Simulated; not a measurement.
# In3Tb, HSE06: a self-consistent calculation at fixed positions

Program: an electronic-structure code (development build), plane waves with its own PAW datasets. The cell matches entry 1539390 of the Crystallography Open Database, at 0.983 times its volume per atom.

## Input

Lengths are in Å, energies in eV and positions fractional. Keys for the starting density, mixing and convergence are left out.

```yaml
crystal:
  lattice:
    - [4.555138, 0.0, 0.0]
    - [0.0, 4.555138, 0.0]
    - [0.0, 0.0, 4.555138]
  atoms:
    - { symbol: In, position: [0.0, 0.5, 0.5] }
    - { symbol: In, position: [0.5, 0.0, 0.5] }
    - { symbol: In, position: [0.5, 0.5, 0.0] }
    - { symbol: Tb, position: [0.0, 0.0, 0.0] }
kpoints:
  mp_grid: { grid: [2, 2, 2], shift: [0, 0, 0] }
magnetization:
  spin_polarized: false
scf:
  occupations: { method: fermi_dirac }
hamiltonian:
  pseudopotentials: { kind: paw }
  xc: hse06
basis:
  ecutwfc: 420
```

## Result

The hybrid ran on the mesh above. Its free energy and density were then corrected to a 4×4×4 mesh, by adding the change that a PBE run showed between the two meshes.

- Free energy: -26745.7649 eV per cell, -6686.4412 eV per atom (its zero depends on the PAW datasets)
- Valence electrons: 58
- Spin: not polarised

Electrons near each atom are the smooth valence density's integral over a sphere (radii in Å: In 1.40, Tb 1.40). The spheres may overlap, only waves up to 11 Å⁻¹ are summed, and the values aren't ionic charges.

| Atom | Electrons |
|---|---|
| In 1 | 11.51 |
| In 2 | 11.51 |
| In 3 | 11.51 |
| Tb 4 | 16.78 |

Long-wave Fourier components of the smooth valence density, as its integral over the cell times exp(-iG·r), in electrons:

| h k l | d, Å | Re | Im |
|---|---|---|---|
| 0 0 1 | 4.555 | 4.83 | 0.00 |
| 0 1 0 | 4.555 | 4.83 | 0.00 |
| 1 0 0 | 4.555 | 4.83 | 0.00 |
| 0 1 1 | 3.221 | 3.99 | 0.00 |
| 0 1 -1 | 3.221 | 3.99 | 0.00 |
| 1 0 1 | 3.221 | 3.99 | 0.00 |
| 1 0 -1 | 3.221 | 3.99 | 0.00 |
| 1 1 0 | 3.221 | 3.99 | 0.00 |
| 1 -1 0 | 3.221 | 3.99 | 0.00 |
| 1 1 1 | 2.630 | 30.1 | 0.00 |
| 1 1 -1 | 2.630 | 30.1 | 0.00 |
| 1 -1 1 | 2.630 | 30.1 | 0.00 |
| 1 -1 -1 | 2.630 | 30.1 | 0.00 |
| 0 0 2 | 2.278 | 25.7 | 0.00 |

A later search on this cell and these settings reached a lower state, so the state above isn't the ground state.
